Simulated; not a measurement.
# Cl4Sn2, PBE: a self-consistent calculation at fixed positions

Program: an electronic-structure code (development build), plane waves with its own PAW datasets. The cell is a known structure type with other elements put in, then strained and with its atoms displaced. It was generated, and needn't be a real material.

## Input

Lengths are in Å, energies in eV and positions fractional. Keys for the starting density, mixing and convergence are left out.

```yaml
crystal:
  lattice:
    - [-0.001984, 0.015536, 5.720446]
    - [5.775621, 0.001415, -0.002006]
    - [2.890116, 5.361669, -2.846651]
  atoms:
    - { symbol: Cl, position: [0.114321, 0.130637, 0.199144] }
    - { symbol: Cl, position: [0.902788, 0.91835, 0.762238] }
    - { symbol: Cl, position: [0.42231, 0.370049, 0.765933] }
    - { symbol: Cl, position: [0.663342, 0.676376, 0.251554] }
    - { symbol: Sn, position: [0.271384, 0.007777, 0.992761] }
    - { symbol: Sn, position: [0.758199, 0.994741, 0.012458] }
kpoints:
  mp_grid: { grid: [4, 4, 4], shift: [0.0, 0.0, 0.0] }
magnetization:
  spin_polarized: false
scf:
  occupations: { method: fermi_dirac }
  lower_state_search: "off"
hamiltonian:
  pseudopotentials: { kind: paw }
  xc: pbe
basis:
  ecutwfc: 420
```

## Result

- Free energy: -16361.7789 eV per cell, -2726.9631 eV per atom (its zero depends on the PAW datasets)
- Energy extrapolated to zero smearing: -16361.7670 eV per cell
- Valence electrons: 56
- k-points at the start of the run: 36
- Spin: not polarised

Electrons near each atom are the smooth valence density's integral over a sphere (radii in Å: Cl 1.28, Sn 1.40). The spheres may overlap, only waves up to 11 Å⁻¹ are summed, and the values aren't ionic charges.

| Atom | Electrons |
|---|---|
| Cl 1 | 6.48 |
| Cl 2 | 6.44 |
| Cl 3 | 6.39 |
| Cl 4 | 6.56 |
| Sn 5 | 12.80 |
| Sn 6 | 13.05 |

Long-wave Fourier components of the smooth valence density, as the integral over the cell of the density times exp(-iG·r), in electrons:

| h k l | d, Å | Re | Im |
|---|---|---|---|
| 0 0 1 | 5.369 | 25.4 | 0.00 |
| 0 1 1 | 5.088 | 25.9 | -2.09 |
| 0 1 0 | 5.085 | 24.5 | -0.57 |
| 1 0 0 | 5.060 | -0.09 | 1.77 |
| 1 0 -1 | 5.037 | -1.86 | 0.45 |
| 1 -1 -1 | 4.066 | -0.94 | 0.18 |
| 1 1 0 | 4.063 | -0.74 | 0.31 |
| 1 -1 0 | 3.247 | 15.3 | -0.20 |
| 1 1 1 | 3.246 | -14.5 | 4.23 |
| 1 -1 -2 | 3.236 | -17.0 | 1.29 |
| 1 1 -1 | 3.233 | 12.0 | -5.01 |
| 0 1 2 | 3.043 | 14.1 | -2.45 |
| 0 1 -1 | 3.042 | 15.7 | -0.82 |
| 1 0 1 | 3.042 | 1.53 | -1.71 |

This state isn't known to be the ground state.
